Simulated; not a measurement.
# Mn2Sb2Rb2, PBE: a self-consistent calculation at fixed positions

Program: an electronic-structure code (development build), plane waves with its own PAW datasets. The cell is a known structure type with other elements put in, at an estimated volume. It was generated, and needn't be a real material.

## Input

Lengths are in Å, energies in eV and positions fractional. Keys for the starting density, mixing and convergence are left out.

```yaml
crystal:
  lattice:
    - [4.439561, 0.0, 0.0]
    - [0.0, 4.439561, 0.0]
    - [0.0, 0.0, 8.278647]
  atoms:
    - { symbol: Mn, position: [0.0, 0.0, 0.0] }
    - { symbol: Mn, position: [0.5, 0.5, 0.0] }
    - { symbol: Sb, position: [0.0, 0.5, 0.1764] }
    - { symbol: Sb, position: [0.5, 0.0, 0.8236] }
    - { symbol: Rb, position: [0.0, 0.5, 0.6414] }
    - { symbol: Rb, position: [0.5, 0.0, 0.3586] }
kpoints:
  mp_grid: { grid: [4, 4, 2], shift: [0.0, 0.0, 0.5] }
magnetization:
  spin_polarized: false
scf:
  occupations: { method: fermi_dirac }
  lower_state_search: "off"
hamiltonian:
  pseudopotentials: { kind: paw }
  xc: pbe
basis:
  ecutwfc: 420
```

## Result

- Free energy: -27300.0493 eV per cell, -4550.0082 eV per atom (its zero depends on the PAW datasets)
- Energy extrapolated to zero smearing: -27299.8717 eV per cell
- Valence electrons: 78
- k-points at the start of the run: 6
- Spin: not polarised

Electrons near each atom are the smooth valence density's integral over a sphere (radii in Å: Mn 1.40, Sb 1.40, Rb 1.40). The spheres may overlap, only waves up to 11 Å⁻¹ are summed, and the values aren't ionic charges.

| Atom | Electrons |
|---|---|
| Mn 1 | 14.35 |
| Mn 2 | 14.35 |
| Sb 3 | 13.29 |
| Sb 4 | 13.29 |
| Rb 5 | 7.51 |
| Rb 6 | 7.51 |

Long-wave Fourier components of the smooth valence density, as its integral over the cell times exp(-iG·r), in electrons:

| h k l | d, Å | Re | Im |
|---|---|---|---|
| 0 0 1 | 8.279 | 31.0 | 0.00 |
| 0 0 2 | 4.139 | 8.41 | 0.00 |
| 0 1 1 | 3.913 | 0.00 | 10.8 |
| 0 1 -1 | 3.913 | 0.00 | -10.8 |
| 1 0 1 | 3.913 | 0.00 | -10.8 |
| 1 0 -1 | 3.913 | 0.00 | 10.8 |
| 1 1 0 | 3.139 | -6.00 | 0.00 |
| 1 -1 0 | 3.139 | -6.00 | 0.00 |
| 0 1 2 | 3.027 | 0.00 | 22.4 |
| 0 1 -2 | 3.027 | 0.00 | -22.4 |
| 1 0 2 | 3.027 | 0.00 | -22.4 |
| 1 0 -2 | 3.027 | 0.00 | 22.4 |
| 1 1 1 | 2.935 | 18.0 | 0.00 |
| 1 1 -1 | 2.935 | 18.0 | 0.00 |

This state isn't known to be the ground state.
